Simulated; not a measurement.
# TlS2Cr, r2SCAN: a self-consistent calculation at fixed positions

Program: an electronic-structure code (development build), plane waves with its own PAW datasets. The cell is strained, with displaced atoms. It was generated, and needn't be a real material.

## Input

Lengths are in Å, energies in eV and positions fractional. Keys for the starting density, mixing and convergence are left out.

```yaml
crystal:
  lattice:
    - [3.55549, 0.014613, -0.026846]
    - [-1.76509, 3.109128, 0.05439]
    - [-1.828969, 1.129195, 7.47031]
  atoms:
    - { symbol: Tl, position: [0.205482, 0.842863, 0.516516] }
    - { symbol: S, position: [0.358529, 0.560886, 0.175059] }
    - { symbol: Cr, position: [0.033464, 0.996134, 0.999191] }
    - { symbol: S, position: [0.538464, 0.37617, 0.81662] }
kpoints:
  mp_grid: { grid: [6, 6, 3], shift: [0.0, 0.5, 0.5] }
magnetization:
  spin_polarized: false
scf:
  occupations: { method: fermi_dirac }
  lower_state_search: "off"
hamiltonian:
  pseudopotentials: { kind: paw }
  xc: r2scan
basis:
  ecutwfc: 500
```

## Result

- Free energy: -16653.9661 eV per cell, -4163.4915 eV per atom (its zero depends on the PAW datasets)
- Energy extrapolated to zero smearing: -16653.8706 eV per cell
- Valence electrons: 39
- k-points at the start of the run: 54
- Spin: not polarised

Electrons near each atom are the smooth valence density's integral over a sphere (radii in Å: Tl 1.40, S 1.32, Cr 1.40). The spheres may overlap, only waves up to 11 Å⁻¹ are summed, and the values aren't ionic charges.

| Atom | Electrons |
|---|---|
| Tl 1 | 11.20 |
| S 2 | 5.35 |
| Cr 3 | 13.37 |
| S 4 | 5.41 |

Long-wave Fourier components of the smooth valence density, as the integral over the cell of the density times exp(-iG·r), in electrons:

| h k l | d, Å | Re | Im |
|---|---|---|---|
| 0 0 1 | 7.441 | 6.05 | 1.35 |
| 0 0 2 | 3.720 | 14.2 | -1.84 |
| 0 1 0 | 3.075 | 8.88 | 5.23 |
| 1 0 0 | 3.070 | 6.84 | -10.4 |
| 1 -1 -1 | 3.059 | 9.69 | 3.19 |
| 0 1 1 | 3.022 | 5.66 | -4.99 |
| 1 0 -1 | 2.986 | 7.08 | 4.56 |
| 1 -1 0 | 2.946 | 6.66 | -7.08 |
| 1 -1 -2 | 2.725 | 1.28 | -7.95 |
| 1 0 1 | 2.709 | 3.99 | 2.96 |
| 0 1 -1 | 2.690 | 2.25 | -5.91 |
| 0 1 2 | 2.587 | 16.0 | 5.29 |
| 1 0 -2 | 2.546 | 14.1 | -5.98 |
| 1 -1 1 | 2.503 | 15.4 | 2.52 |

This state isn't known to be the ground state. Spin polarisation was switched off, and a magnetic state may lie much lower.
